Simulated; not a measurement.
# As2Ca4, a composed functional: a self-consistent calculation at fixed positions

Program: an electronic-structure code (development build), plane waves with its own PAW datasets. The cell is a known structure type with other elements put in, at an estimated volume. It was generated, and needn't be a real material.

## Input

Lengths are in Å, energies in eV and positions fractional. Keys for the starting density, mixing and convergence are left out.

```yaml
crystal:
  lattice:
    - [2.82956, 4.90094, 0.0]
    - [-2.82956, 4.90094, 0.0]
    - [0.0, 0.0, 7.369085]
  atoms:
    - { symbol: As, position: [0.3333, 0.3334, 0.276] }
    - { symbol: As, position: [0.6666, 0.6667, 0.776] }
    - { symbol: Ca, position: [0.0, 0.0, 0.028] }
    - { symbol: Ca, position: [0.0, 0.0, 0.528] }
    - { symbol: Ca, position: [0.3333, 0.3334, 0.796] }
    - { symbol: Ca, position: [0.6666, 0.6667, 0.296] }
kpoints:
  mp_grid: { grid: [2, 2, 2], shift: [0, 0, 0] }
magnetization:
  spin_polarized: false
scf:
  occupations: { method: gaussian, width: 0.0767 }
hamiltonian:
  pseudopotentials: { kind: paw }
  xc:
    exchange: hjs_pbesol
    correlation: pbesol
    exx: { coeff: 0.194, omega: 0.195 }
basis:
  ecutwfc: 420
```

## Result

The hybrid ran on the mesh above. Its free energy and density were then corrected to a 4×4×3 mesh, by adding the change that a PBEsol run showed between the two meshes.

- Free energy: -16848.3996 eV per cell, -2808.0666 eV per atom (its zero depends on the PAW datasets)
- Valence electrons: 70
- k-points at the start of the run: 6
- Spin: not polarised

Electrons near each atom are the smooth valence density's integral over a sphere (radii in Å: As 1.40, Ca 1.40). The spheres may overlap, only waves up to 11 Å⁻¹ are summed, and the values aren't ionic charges.

| Atom | Electrons |
|---|---|
| As 1 | 13.81 |
| As 2 | 13.81 |
| Ca 3 | 8.31 |
| Ca 4 | 8.31 |
| Ca 5 | 8.30 |
| Ca 6 | 8.30 |

Long-wave Fourier components of the smooth valence density, as its integral over the cell times exp(-iG·r), in electrons:

| h k l | d, Å | Re | Im |
|---|---|---|---|
| 0 1 0 | 4.901 | -5.25 | 0.01 |
| 1 0 0 | 4.901 | -5.25 | -0.01 |
| 1 1 0 | 4.901 | -5.23 | 0.00 |
| 0 1 1 | 4.081 | -9.12 | -0.01 |
| 0 1 -1 | 4.081 | 9.12 | -0.02 |
| 1 0 1 | 4.081 | -9.12 | -0.02 |
| 1 0 -1 | 4.081 | 9.12 | -0.01 |
| 1 1 1 | 4.081 | 9.11 | 0.01 |
| 1 1 -1 | 4.081 | -9.11 | 0.01 |
| 0 0 2 | 3.684 | -20.5 | 10.0 |
| 0 1 2 | 2.945 | 24.1 | -9.89 |
| 0 1 -2 | 2.945 | 24.1 | 9.88 |
| 1 0 2 | 2.945 | 24.1 | -9.88 |
| 1 0 -2 | 2.945 | 24.1 | 9.89 |

This state isn't known to be the ground state.
